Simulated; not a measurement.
# Ag2AsKO4, r2SCAN: a self-consistent calculation at fixed positions

Program: an electronic-structure code (development build), plane waves with its own PAW datasets. The cell is strained, with displaced atoms. It was generated, and needn't be a real material.

## Input

Lengths are in Å, energies in eV and positions fractional. Keys for the starting density, mixing and convergence are left out.

```yaml
crystal:
  lattice:
    - [-2.84309, 2.907958, 3.479168]
    - [2.87959, -2.741842, 3.371119]
    - [2.933031, 2.831782, -3.340692]
  atoms:
    - { symbol: Ag, position: [0.285126, 0.772035, 0.50477] }
    - { symbol: Ag, position: [0.76891, 0.257066, 0.505667] }
    - { symbol: As, position: [0.003642, 4.8e-05, 0.00264] }
    - { symbol: K, position: [0.489569, 0.527112, 0.02178] }
    - { symbol: O, position: [0.042442, 0.704207, 0.990983] }
    - { symbol: O, position: [0.306647, 0.276588, 0.329445] }
    - { symbol: O, position: [0.69623, 0.036109, 0.010405] }
    - { symbol: O, position: [0.942197, 0.936682, 0.635049] }
kpoints:
  mp_grid: { grid: [4, 4, 4], shift: [0.0, 0.5, 0.0] }
magnetization:
  spin_polarized: false
scf:
  occupations: { method: gaussian, width: 0.159 }
  lower_state_search: "off"
hamiltonian:
  pseudopotentials: { kind: paw }
  xc: r2scan
total_charge: 1
basis:
  ecutwfc: 500
```

## Result

- Free energy: -23896.0727 eV per cell, -2987.0091 eV per atom (its zero depends on the PAW datasets)
- Energy extrapolated to zero smearing: -23896.0439 eV per cell
- Valence electrons: 85
- k-points at the start of the run: 32
- Spin: not polarised

Electrons near each atom are the smooth valence density's integral over a sphere (radii in Å: Ag 1.40, As 1.40, K 1.40, O 0.95). The spheres may overlap, only waves up to 11 Å⁻¹ are summed, and the values aren't ionic charges.

| Atom | Electrons |
|---|---|
| Ag 1 | 17.79 |
| Ag 2 | 17.86 |
| As 3 | 17.37 |
| K 4 | 7.86 |
| O 5 | 5.90 |
| O 6 | 5.78 |
| O 7 | 5.74 |
| O 8 | 5.71 |

Long-wave Fourier components of the smooth valence density, as its integral over the cell times exp(-iG·r), in electrons:

| h k l | d, Å | Re | Im |
|---|---|---|---|
| 1 0 0 | 4.503 | 10.2 | 0.04 |
| 0 1 0 | 4.450 | 14.5 | 1.73 |
| 1 0 -1 | 4.409 | 13.3 | -2.63 |
| 0 1 -1 | 4.294 | 10.9 | 1.51 |
| 0 0 1 | 4.145 | -7.76 | -0.80 |
| 1 -1 0 | 4.019 | -7.39 | 2.35 |
| 1 1 -1 | 3.422 | -10.9 | 6.23 |
| 1 -1 -1 | 2.905 | 29.3 | 1.50 |
| 1 -1 1 | 2.866 | 28.9 | -2.68 |
| 1 1 0 | 2.694 | 34.8 | 6.59 |
| 2 0 -1 | 2.641 | 34.5 | -19.1 |
| 1 1 -2 | 2.587 | 34.9 | 8.77 |
| 0 2 -1 | 2.571 | 36.1 | -15.5 |
| 0 1 1 | 2.476 | -0.42 | 7.89 |

This state isn't known to be the ground state.
